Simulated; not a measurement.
# Lu2Cl5Br, a composed functional: a self-consistent calculation at fixed positions

Program: an electronic-structure code (development build), plane waves with its own PAW datasets. The cell is a crystal's, with a point defect. It was generated, and needn't be a real material.

## Input

Lengths are in Å, energies in eV and positions fractional. Keys for the starting density, mixing and convergence are left out.

```yaml
crystal:
  lattice:
    - [3.629746, 6.051401, 0.120263]
    - [-3.807658, 6.154119, -0.068531]
    - [0.107143, 0.01695, 4.108105]
  atoms:
    - { symbol: Lu, position: [0.341063, 0.330932, 0.251536] }
    - { symbol: Lu, position: [0.663222, 0.671002, 0.7594] }
    - { symbol: Cl, position: [0.385724, 0.913495, 0.253294] }
    - { symbol: Br, position: [0.088053, 0.296705, 0.757333] }
    - { symbol: Cl, position: [0.702654, 0.391827, 0.254107] }
    - { symbol: Cl, position: [0.614014, 0.090946, 0.754157] }
    - { symbol: Cl, position: [0.911239, 0.700009, 0.25759] }
    - { symbol: Cl, position: [0.308924, 0.611639, 0.756712] }
kpoints:
  mp_grid: { grid: [2, 2, 3], shift: [0, 0, 0] }
magnetization:
  spin_polarized: false
scf:
  occupations: { method: fermi_dirac, width: 0.0229 }
hamiltonian:
  pseudopotentials: { kind: paw }
  xc:
    exchange: pbe
    correlation: pbe
    exx: { coeff: 0.194, omega: 0.288 }
total_charge: 1
basis:
  ecutwfc: 420
```

## Result

The hybrid ran on the mesh above. Its free energy and density were then corrected to a 3×3×5 mesh, by adding the change that a PBE run showed between the two meshes.

- Free energy: -37671.1783 eV per cell, -4708.8973 eV per atom (its zero depends on the PAW datasets)
- Valence electrons: 91
- k-points at the start of the run: 8
- Spin: not polarised

Electrons near each atom are the smooth valence density's integral over a sphere (radii in Å: Lu 1.40, Cl 1.28, Br 1.40). The spheres may overlap, only waves up to 11 Å⁻¹ are summed, and the values aren't ionic charges.

| Atom | Electrons |
|---|---|
| Lu 1 | 22.60 |
| Lu 2 | 22.59 |
| Cl 3 | 6.18 |
| Br 4 | 6.05 |
| Cl 5 | 6.21 |
| Cl 6 | 6.18 |
| Cl 7 | 6.17 |
| Cl 8 | 6.20 |

Long-wave Fourier components of the smooth valence density, as its integral over the cell times exp(-iG·r), in electrons:

| h k l | d, Å | Re | Im |
|---|---|---|---|
| 0 1 0 | 6.427 | -24.0 | 0.34 |
| 1 0 0 | 6.265 | -26.6 | 0.63 |
| 1 1 0 | 6.101 | -23.6 | 0.10 |
| 0 0 1 | 4.104 | 1.06 | -0.57 |
| 1 -1 0 | 3.714 | 28.2 | -0.93 |
| 1 2 0 | 3.611 | 28.1 | -1.07 |
| 2 1 0 | 3.525 | 27.7 | -1.32 |
| 0 1 -1 | 3.523 | 25.4 | 0.40 |
| 1 0 1 | 3.512 | -25.3 | 0.37 |
| 1 1 1 | 3.420 | 24.2 | -0.76 |
| 0 1 1 | 3.398 | -26.0 | 1.27 |
| 1 1 -1 | 3.390 | -24.9 | -1.22 |
| 1 0 -1 | 3.359 | 23.8 | 1.12 |
| 0 2 0 | 3.213 | -19.8 | -0.35 |

This state isn't known to be the ground state.
